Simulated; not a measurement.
# Ti2Ce2, PBE +U: a self-consistent calculation at fixed positions

Program: an electronic-structure code (development build), plane waves with its own PAW datasets. The cell is a known structure type with other elements put in, at an estimated volume. It was generated, and needn't be a real material.

## Input

Lengths are in Å, energies in eV and positions fractional. Keys for the starting density, mixing and convergence are left out.

```yaml
crystal:
  lattice:
    - [7.40528615, 0.0, 0.0]
    - [0.0, 3.70264308, 0.0]
    - [0.0, 0.0, 3.67877514]
  atoms:
    - { symbol: Ti, position: [0.25, 0.5, 0.5], spin: 1.0 }
    - { symbol: Ti, position: [0.75, 0.5, 0.5], spin: -1.0 }
    - { symbol: Ce, position: [0.0, 0.0, 0.0], spin: 1.0 }
    - { symbol: Ce, position: [0.5, 0.0, 0.0], spin: -1.0 }
kpoints:
  mp_grid: { grid: [3, 5, 5], shift: [0.5, 0.0, 0.0] }
magnetization:
  spin_polarized: true
scf:
  occupations: { method: fermi_dirac, width: 0.0434 }
hamiltonian:
  pseudopotentials: { kind: paw }
  xc: pbe
  hubbard:
    projectors: all-electron-ortho-atomic
    sites:
      - { species: Ce, l: f, u_eff: 6.47 }
      - { species: Ti, l: d, u_eff: 2.65 }
basis:
  ecutwfc: 420
```

## Result

- Free energy: -18143.3760 eV per cell, -4535.8440 eV per atom (its zero depends on the PAW datasets)
- Energy extrapolated to zero smearing: -18143.3663 eV per cell
- Valence electrons: 48
- k-points at the start of the run: 38 (the crystal's symmetry wasn't imposed)
- Spin: collinear
- Total spin moment of the cell: about 0.0 μB

Electrons near each atom are the smooth valence density's integral over a sphere (radii in Å: Ti 1.40, Ce 1.40). The spheres may overlap, only waves up to 11 Å⁻¹ are summed, and the values aren't ionic charges. The spin moments are the program's own, from other spheres that don't overlap.

| Atom | Electrons | Spin moment, μB |
|---|---|---|
| Ti 1 | 10.74 | 1.75 |
| Ti 2 | 10.74 | -1.75 |
| Ce 3 | 9.49 | 1.01 |
| Ce 4 | 9.49 | -1.01 |

Long-wave Fourier components of the smooth valence density, as its integral over the cell times exp(-iG·r), in electrons:

| h k l | d, Å | Re | Im |
|---|---|---|---|
| 0 1 0 | 3.703 | -4.48 | 0.00 |
| 2 0 0 | 3.703 | -4.41 | 0.01 |
| 0 0 1 | 3.679 | -4.50 | 0.00 |
| 2 1 0 | 2.618 | 19.8 | 0.00 |
| 2 -1 0 | 2.618 | 20.0 | 0.00 |
| 0 1 1 | 2.610 | 19.9 | 0.00 |
| 0 1 -1 | 2.610 | 19.9 | 0.00 |
| 2 0 1 | 2.610 | 19.9 | 0.00 |
| 2 0 -1 | 2.610 | 19.9 | 0.00 |
| 2 1 1 | 2.133 | -6.41 | 0.00 |
| 2 1 -1 | 2.133 | -6.41 | 0.00 |
| 2 -1 1 | 2.133 | -6.49 | 0.00 |
| 2 -1 -1 | 2.133 | -6.49 | 0.00 |
| 0 2 0 | 1.851 | 10.6 | 0.01 |

This state isn't known to be the ground state. An open f shell has many self-consistent states, and a run often ends in a higher one.
